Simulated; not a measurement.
# Na4Tl4, r2SCAN: a self-consistent calculation at fixed positions

Program: an electronic-structure code (development build), plane waves with its own PAW datasets. The cell is strained, with displaced atoms. It was generated, and needn't be a real material.

## Input

Lengths are in Å, energies in eV and positions fractional. Keys for the starting density, mixing and convergence are left out.

```yaml
crystal:
  lattice:
    - [-3.731793, 7.465083, 3.732254]
    - [3.731376, 0.000257, 3.731324]
    - [3.730874, 3.731702, 0.000759]
  atoms:
    - { symbol: Na, position: [0.055724, 0.207883, 0.108115] }
    - { symbol: Na, position: [0.5394, 0.717997, 0.201311] }
    - { symbol: Na, position: [0.411139, 0.272108, 0.966516] }
    - { symbol: Na, position: [0.928032, 0.796437, 0.866333] }
    - { symbol: Tl, position: [0.178674, 0.514443, 0.338943] }
    - { symbol: Tl, position: [0.709084, 0.146175, 0.311953] }
    - { symbol: Tl, position: [0.31566, 0.918104, 0.631719] }
    - { symbol: Tl, position: [0.801744, 0.517049, 0.59674] }
kpoints:
  mp_grid: { grid: [2, 4, 4], shift: [0.0, 0.0, 0.5] }
magnetization:
  spin_polarized: false
scf:
  occupations: { method: fermi_dirac }
  lower_state_search: "off"
hamiltonian:
  pseudopotentials: { kind: paw }
  xc: r2scan
basis:
  ecutwfc: 500
```

## Result

- Free energy: -51789.6284 eV per cell, -6473.7035 eV per atom (its zero depends on the PAW datasets)
- Energy extrapolated to zero smearing: -51789.5912 eV per cell
- Valence electrons: 88
- k-points at the start of the run: 16
- Spin: not polarised

Electrons near each atom are the smooth valence density's integral over a sphere (radii in Å: Na 1.40, Tl 1.40). The spheres may overlap, only waves up to 11 Å⁻¹ are summed, and the values aren't ionic charges.

| Atom | Electrons |
|---|---|
| Na 1 | 8.31 |
| Na 2 | 8.27 |
| Na 3 | 8.31 |
| Na 4 | 8.28 |
| Tl 5 | 11.33 |
| Tl 6 | 11.33 |
| Tl 7 | 11.33 |
| Tl 8 | 11.32 |

Long-wave Fourier components of the smooth valence density, as its integral over the cell times exp(-iG·r), in electrons:

| h k l | d, Å | Re | Im |
|---|---|---|---|
| 1 0 0 | 8.619 | 1.35 | -0.48 |
| 1 0 1 | 4.500 | 1.46 | 0.29 |
| 0 1 1 | 4.500 | -5.22 | -2.55 |
| 0 1 0 | 4.500 | -3.35 | -1.14 |
| 2 0 0 | 4.309 | -7.66 | 4.88 |
| 1 1 1 | 4.309 | 5.08 | 4.53 |
| 1 -1 0 | 4.309 | -5.65 | -1.52 |
| 0 0 1 | 4.308 | -2.30 | -9.13 |
| 2 0 1 | 3.732 | -1.43 | -0.17 |
| 1 -1 -1 | 3.731 | -9.28 | -1.17 |
| 1 1 0 | 3.731 | -5.48 | -2.19 |
| 2 1 1 | 3.425 | 9.51 | -6.32 |
| 2 -1 0 | 3.425 | 9.38 | 0.62 |
| 1 0 -1 | 3.424 | -0.22 | -7.13 |

This state isn't known to be the ground state.
